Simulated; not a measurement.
# Ca4Cl4F4, BLYP: a self-consistent calculation at fixed positions

Program: an electronic-structure code (development build), plane waves with its own PAW datasets. The cell is strained, with displaced atoms. It was generated, and needn't be a real material.

## Input

Lengths are in Å, energies in eV and positions fractional. Keys for the starting density, mixing and convergence are left out.

```yaml
crystal:
  lattice:
    - [7.695931, -0.041136, -0.009665]
    - [-0.020568, 3.93425, 0.013164]
    - [-0.008461, 0.023049, 6.699128]
  atoms:
    - { symbol: Ca, position: [0.117401, 0.252392, 0.206204] }
    - { symbol: Ca, position: [0.633534, 0.284745, 0.184445] }
    - { symbol: Ca, position: [0.346002, 0.715597, 0.804033] }
    - { symbol: Ca, position: [0.876346, 0.715824, 0.829864] }
    - { symbol: Cl, position: [0.08614, 0.204757, 0.646128] }
    - { symbol: Cl, position: [0.639439, 0.212198, 0.650182] }
    - { symbol: Cl, position: [0.388901, 0.778662, 0.361112] }
    - { symbol: Cl, position: [0.915746, 0.816789, 0.338428] }
    - { symbol: F, position: [0.374785, 0.260831, 0.019333] }
    - { symbol: F, position: [0.894039, 0.253274, 0.971374] }
    - { symbol: F, position: [0.134136, 0.742202, 0.981072] }
    - { symbol: F, position: [0.64879, 0.779649, 0.978841] }
kpoints:
  mp_grid: { grid: [3, 5, 3], shift: [0.5, 0.0, 0.5] }
magnetization:
  spin_polarized: false
scf:
  occupations: { method: gaussian, width: 0.0346 }
  lower_state_search: "off"
hamiltonian:
  pseudopotentials: { kind: paw }
  xc: blyp
basis:
  ecutwfc: 420
```

## Result

- Free energy: -14897.8592 eV per cell, -1241.4883 eV per atom (its zero depends on the PAW datasets)
- Energy extrapolated to zero smearing: -14897.8592 eV per cell
- Valence electrons: 96
- k-points at the start of the run: 23
- Spin: not polarised

Electrons near each atom are the smooth valence density's integral over a sphere (radii in Å: Ca 1.40, Cl 1.28, F 0.96). The spheres may overlap, only waves up to 11 Å⁻¹ are summed, and the values aren't ionic charges.

| Atom | Electrons |
|---|---|
| Ca 1 | 8.52 |
| Ca 2 | 8.39 |
| Ca 3 | 8.54 |
| Ca 4 | 8.83 |
| Cl 5 | 6.32 |
| Cl 6 | 6.27 |
| Cl 7 | 6.27 |
| Cl 8 | 6.34 |
| F 9 | 6.74 |
| F 10 | 6.79 |
| F 11 | 6.79 |
| F 12 | 6.77 |

Long-wave Fourier components of the smooth valence density, as its integral over the cell times exp(-iG·r), in electrons:

| h k l | d, Å | Re | Im |
|---|---|---|---|
| 1 0 0 | 7.696 | 4.96 | 0.09 |
| 0 0 1 | 6.699 | 24.7 | 1.60 |
| 1 0 -1 | 5.059 | 2.62 | -0.34 |
| 1 0 1 | 5.047 | -0.46 | 2.67 |
| 0 1 0 | 3.934 | 1.11 | -0.40 |
| 2 0 0 | 3.848 | 1.07 | -0.28 |
| 1 -1 0 | 3.518 | -0.76 | 1.44 |
| 1 1 0 | 3.488 | 3.37 | 0.73 |
| 0 1 1 | 3.402 | -14.7 | -0.29 |
| 0 1 -1 | 3.382 | 6.62 | 2.27 |
| 0 0 2 | 3.349 | 0.10 | 4.72 |
| 2 0 -1 | 3.340 | 4.62 | 4.35 |
| 2 0 1 | 3.333 | -12.7 | -2.34 |
| 1 -1 -1 | 3.124 | 2.42 | 2.30 |

This state isn't known to be the ground state.
